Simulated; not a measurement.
# HgPd, PBE: a self-consistent calculation at fixed positions

Program: an electronic-structure code (development build), plane waves with its own PAW datasets. The cell is a known structure type with other elements put in, then strained and with its atoms displaced. It was generated, and needn't be a real material.

## Input

Lengths are in Å, energies in eV and positions fractional. Keys for the starting density, mixing and convergence are left out.

```yaml
crystal:
  lattice:
    - [3.543436, 0.040715, 0.072714]
    - [0.040715, 3.413327, 0.025981]
    - [0.072714, 0.025981, 3.572479]
  atoms:
    - { symbol: Hg, position: [0.026269, 0.970239, 0.037794] }
    - { symbol: Pd, position: [0.442793, 0.581514, 0.479699] }
kpoints:
  mp_grid: { grid: [5, 5, 5], shift: [0.5, 0.0, 0.0] }
magnetization:
  spin_polarized: false
scf:
  occupations: { method: methfessel_paxton, width: 0.0118 }
  lower_state_search: "off"
hamiltonian:
  pseudopotentials: { kind: paw }
  xc: pbe
basis:
  ecutwfc: 420
```

## Result

- Free energy: -20786.0274 eV per cell, -10393.0137 eV per atom (its zero depends on the PAW datasets)
- Energy extrapolated to zero smearing: -20786.0274 eV per cell
- Valence electrons: 38
- k-points at the start of the run: 63
- Spin: not polarised

Electrons near each atom are the smooth valence density's integral over a sphere (radii in Å: Hg 1.40, Pd 1.40). The spheres may overlap, only waves up to 11 Å⁻¹ are summed, and the values aren't ionic charges.

| Atom | Electrons |
|---|---|
| Hg 1 | 18.55 |
| Pd 2 | 17.11 |

Long-wave Fourier components of the smooth valence density, as its integral over the cell times exp(-iG·r), in electrons:

| h k l | d, Å | Re | Im |
|---|---|---|---|
| 0 0 1 | 3.570 | 0.73 | -5.02 |
| 1 0 0 | 3.541 | 1.66 | -6.94 |
| 0 1 0 | 3.412 | 2.39 | 8.86 |
| 1 0 1 | 2.567 | 18.8 | 0.53 |
| 1 1 0 | 2.486 | 20.1 | -1.26 |
| 0 1 1 | 2.484 | 19.4 | -4.20 |
| 1 0 -1 | 2.464 | 19.7 | 2.97 |
| 0 1 -1 | 2.450 | 17.0 | -1.56 |
| 1 -1 0 | 2.429 | 15.6 | 3.83 |
| 1 1 1 | 2.078 | 0.18 | -1.57 |
| 1 -1 1 | 2.025 | 2.50 | -10.8 |
| 1 1 -1 | 2.004 | 0.36 | 4.08 |
| 1 -1 -1 | 1.992 | 2.24 | -5.90 |
| 0 0 2 | 1.785 | 11.7 | -1.35 |

This state isn't known to be the ground state.
